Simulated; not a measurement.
# SrGe2Au2, PBE: a self-consistent calculation at fixed positions

Program: an electronic-structure code (development build), plane waves with its own PAW datasets. The cell is strained, with displaced atoms. It was generated, and needn't be a real material.

## Input

Lengths are in Å, energies in eV and positions fractional. Keys for the starting density, mixing and convergence are left out.

```yaml
crystal:
  lattice:
    - [0.014552, 4.496282, -0.000791]
    - [4.502269, 0.014552, 0.004655]
    - [2.253069, 2.256325, -5.171219]
  atoms:
    - { symbol: Sr, position: [0.014011, 0.006914, 0.9828] }
    - { symbol: Ge, position: [0.390989, 0.417571, 0.240866] }
    - { symbol: Ge, position: [0.618387, 0.615959, 0.759347] }
    - { symbol: Au, position: [0.723296, 0.260666, 0.490434] }
    - { symbol: Au, position: [0.254719, 0.780035, 0.488335] }
kpoints:
  mp_grid: { grid: [5, 4, 4], shift: [0.5, 0.0, 0.5] }
magnetization:
  spin_polarized: false
scf:
  occupations: { method: fermi_dirac }
  lower_state_search: "off"
hamiltonian:
  pseudopotentials: { kind: paw }
  xc: pbe
basis:
  ecutwfc: 420
```

## Result

- Free energy: -38435.0641 eV per cell, -7687.0128 eV per atom (its zero depends on the PAW datasets)
- Energy extrapolated to zero smearing: -38435.0268 eV per cell
- Valence electrons: 76
- k-points at the start of the run: 40
- Spin: not polarised

Electrons near each atom are the smooth valence density's integral over a sphere (radii in Å: Sr 1.40, Ge 1.40, Au 1.40). The spheres may overlap, only waves up to 11 Å⁻¹ are summed, and the values aren't ionic charges.

| Atom | Electrons |
|---|---|
| Sr 1 | 8.02 |
| Ge 2 | 13.16 |
| Ge 3 | 13.05 |
| Au 4 | 17.97 |
| Au 5 | 17.98 |

Long-wave Fourier components of the smooth valence density, as its integral over the cell times exp(-iG·r), in electrons:

| h k l | d, Å | Re | Im |
|---|---|---|---|
| 0 0 1 | 5.173 | -23.2 | -1.34 |
| 0 1 0 | 4.131 | -10.1 | 1.43 |
| 0 1 1 | 4.125 | -9.39 | 2.00 |
| 1 0 1 | 4.124 | -6.77 | 0.95 |
| 1 0 0 | 4.123 | -13.6 | -0.26 |
| 1 1 1 | 3.192 | 0.04 | -2.98 |
| 1 -1 0 | 3.171 | 0.60 | -3.54 |
| 0 1 -1 | 2.741 | 12.3 | -1.36 |
| 1 0 2 | 2.737 | 14.5 | -0.22 |
| 1 0 -1 | 2.736 | 17.3 | -1.10 |
| 0 1 2 | 2.735 | 18.4 | -0.72 |
| 1 1 0 | 2.718 | 29.2 | -2.32 |
| 1 1 2 | 2.715 | 22.9 | 2.21 |
| 1 -1 1 | 2.706 | 27.2 | 6.00 |

This state isn't known to be the ground state.
